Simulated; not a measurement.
# O8Na4Er4, a composed functional: a self-consistent calculation at fixed positions

Program: an electronic-structure code (development build), plane waves with its own PAW datasets. The cell matches entry 2106964 of the Crystallography Open Database, at 0.978 times its volume per atom.

## Input

Lengths are in Å, energies in eV and positions fractional. Keys for the starting density, mixing and convergence are left out.

```yaml
crystal:
  lattice:
    - [-0.06511, 6.516914, 3.274806]
    - [4.868487, 0.0, 3.274806]
    - [4.998706, 0.0, -3.274806]
  atoms:
    - { symbol: O, position: [0.125, 0.1775, 0.0525] }
    - { symbol: O, position: [0.125, 0.6975, 0.5725] }
    - { symbol: O, position: [0.875, 0.8225, 0.9475] }
    - { symbol: O, position: [0.875, 0.3025, 0.4275] }
    - { symbol: O, position: [0.624, 0.938, 0.262] }
    - { symbol: O, position: [0.624, 0.438, 0.862] }
    - { symbol: O, position: [0.376, 0.062, 0.738] }
    - { symbol: O, position: [0.376, 0.562, 0.138] }
    - { symbol: Na, position: [0.124, 0.438, 0.312] }
    - { symbol: Na, position: [0.876, 0.562, 0.688] }
    - { symbol: Na, position: [0.624, 0.188, 0.562] }
    - { symbol: Na, position: [0.376, 0.812, 0.438] }
    - { symbol: Er, position: [0.624, 0.688, 0.062] }
    - { symbol: Er, position: [0.376, 0.312, 0.938] }
    - { symbol: Er, position: [0.108, 0.946, 0.804] }
    - { symbol: Er, position: [0.892, 0.054, 0.196] }
kpoints:
  mp_grid: { grid: [3, 4, 4], shift: [0.0, 0.5, 0.5] }
magnetization:
  spin_polarized: false
scf:
  occupations: { method: fermi_dirac }
  lower_state_search: "off"
hamiltonian:
  pseudopotentials: { kind: paw }
  xc: { exchange: { pbe: 0.64, rpw86: 0.36 }, correlation: pbesol }
basis:
  ecutwfc: 420
```

## Result

- Free energy: -59047.3530 eV per cell, -3690.4596 eV per atom (its zero depends on the PAW datasets)
- Energy extrapolated to zero smearing: -59046.3243 eV per cell
- Valence electrons: 172
- k-points at the start of the run: 24
- Spin: not polarised

Electrons near each atom are the smooth valence density's integral over a sphere (radii in Å: O 0.95, Na 1.40, Er 1.40). The spheres may overlap, only waves up to 11 Å⁻¹ are summed, and the values aren't ionic charges.

| Atom | Electrons |
|---|---|
| O 1 | 5.68 |
| O 2 | 5.68 |
| O 3 | 5.68 |
| O 4 | 5.68 |
| O 5 | 5.69 |
| O 6 | 5.69 |
| O 7 | 5.69 |
| O 8 | 5.69 |
| Na 9 | 8.50 |
| Na 10 | 8.50 |
| Na 11 | 8.47 |
| Na 12 | 8.47 |
| Er 13 | 20.28 |
| Er 14 | 20.28 |
| Er 15 | 20.18 |
| Er 16 | 20.18 |

Long-wave Fourier components of the smooth valence density, as its integral over the cell times exp(-iG·r), in electrons:

| h k l | d, Å | Re | Im |
|---|---|---|---|
| 1 0 0 | 6.517 | 2.58 | 0.00 |
| 0 0 1 | 5.073 | 32.9 | 0.00 |
| 1 0 -1 | 5.073 | -32.9 | 0.00 |
| 0 1 0 | 4.995 | 13.4 | 0.00 |
| 1 1 0 | 4.995 | 13.4 | 0.00 |
| 1 1 1 | 3.933 | -3.23 | 0.00 |
| 1 -1 -1 | 3.933 | 3.23 | 0.00 |
| 1 0 1 | 3.411 | 5.69 | 0.00 |
| 2 0 -1 | 3.411 | -5.69 | 0.00 |
| 1 -1 0 | 3.387 | 27.1 | 0.00 |
| 2 1 0 | 3.387 | 27.1 | 0.00 |
| 2 0 0 | 3.259 | 7.44 | 0.00 |
| 0 1 -1 | 2.926 | -1.41 | 0.00 |
| 2 1 -1 | 2.926 | 1.41 | 0.00 |

This state isn't known to be the ground state.
